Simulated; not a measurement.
# La2N2H4, r2SCAN0: a self-consistent calculation at fixed positions

Program: an electronic-structure code (development build), plane waves with its own PAW datasets. The cell is a known structure type with other elements put in, at an estimated volume. It was generated, and needn't be a real material.

## Input

Lengths are in Å, energies in eV and positions fractional. Keys for the starting density, mixing and convergence are left out.

```yaml
crystal:
  lattice:
    - [1.51924, 2.631398, 0.0]
    - [-1.51924, 2.631398, 0.0]
    - [0.0, 0.0, 17.383826]
  atoms:
    - { symbol: La, position: [0.3333, 0.3334, 0.75] }
    - { symbol: La, position: [0.6666, 0.6667, 0.25] }
    - { symbol: "N", position: [0.0, 0.0, 0.0] }
    - { symbol: "N", position: [0.0, 0.0, 0.5] }
    - { symbol: H, position: [0.3333, 0.3334, 0.0826] }
    - { symbol: H, position: [0.6666, 0.6667, 0.5826] }
    - { symbol: H, position: [0.3333, 0.3334, 0.4174] }
    - { symbol: H, position: [0.6667, 0.6667, 0.9174] }
kpoints:
  mp_grid: { grid: [4, 4, 1], shift: [0, 0, 0] }
magnetization:
  spin_polarized: false
scf:
  occupations: { method: fermi_dirac }
hamiltonian:
  pseudopotentials: { kind: paw }
  xc: r2scan0
basis:
  ecutwfc: 500
```

## Result

The hybrid ran on the mesh above. Its free energy and density were then corrected to a 7×7×1 mesh, by adding the change that an r2SCAN run showed between the two meshes.

- Free energy: -13339.3936 eV per cell, -1667.4242 eV per atom (its zero depends on the PAW datasets)
- Valence electrons: 36
- k-points at the start of the run: 10
- Spin: not polarised

Electrons near each atom are the smooth valence density's integral over a sphere (radii in Å: La 1.40, N 1.02, H 0.66). The spheres may overlap, only waves up to 11 Å⁻¹ are summed, and the values aren't ionic charges.

| Atom | Electrons |
|---|---|
| La 1 | 8.60 |
| La 2 | 8.60 |
| N 3 | 4.01 |
| N 4 | 4.01 |
| H 5 | 0.39 |
| H 6 | 0.39 |
| H 7 | 0.39 |
| H 8 | 0.39 |

Long-wave Fourier components of the smooth valence density, as its integral over the cell times exp(-iG·r), in electrons:

| h k l | d, Å | Re | Im |
|---|---|---|---|
| 0 0 2 | 8.692 | -7.53 | 0.00 |
| 0 0 4 | 4.346 | 19.9 | 0.00 |
| 0 0 6 | 2.897 | -4.37 | 0.00 |
| 0 1 0 | 2.631 | 1.65 | 0.00 |
| 1 0 0 | 2.631 | 1.65 | 0.00 |
| 1 1 0 | 2.631 | 1.65 | 0.00 |
| 0 1 1 | 2.602 | 4.08 | 0.00 |
| 0 1 -1 | 2.602 | -4.08 | 0.00 |
| 1 0 1 | 2.602 | 4.08 | 0.00 |
| 1 0 -1 | 2.602 | -4.09 | 0.00 |
| 1 1 1 | 2.602 | -4.09 | 0.00 |
| 1 1 -1 | 2.602 | 4.09 | 0.00 |
| 0 1 2 | 2.518 | 7.49 | 0.00 |
| 0 1 -2 | 2.518 | 7.49 | 0.00 |

This state isn't known to be the ground state.
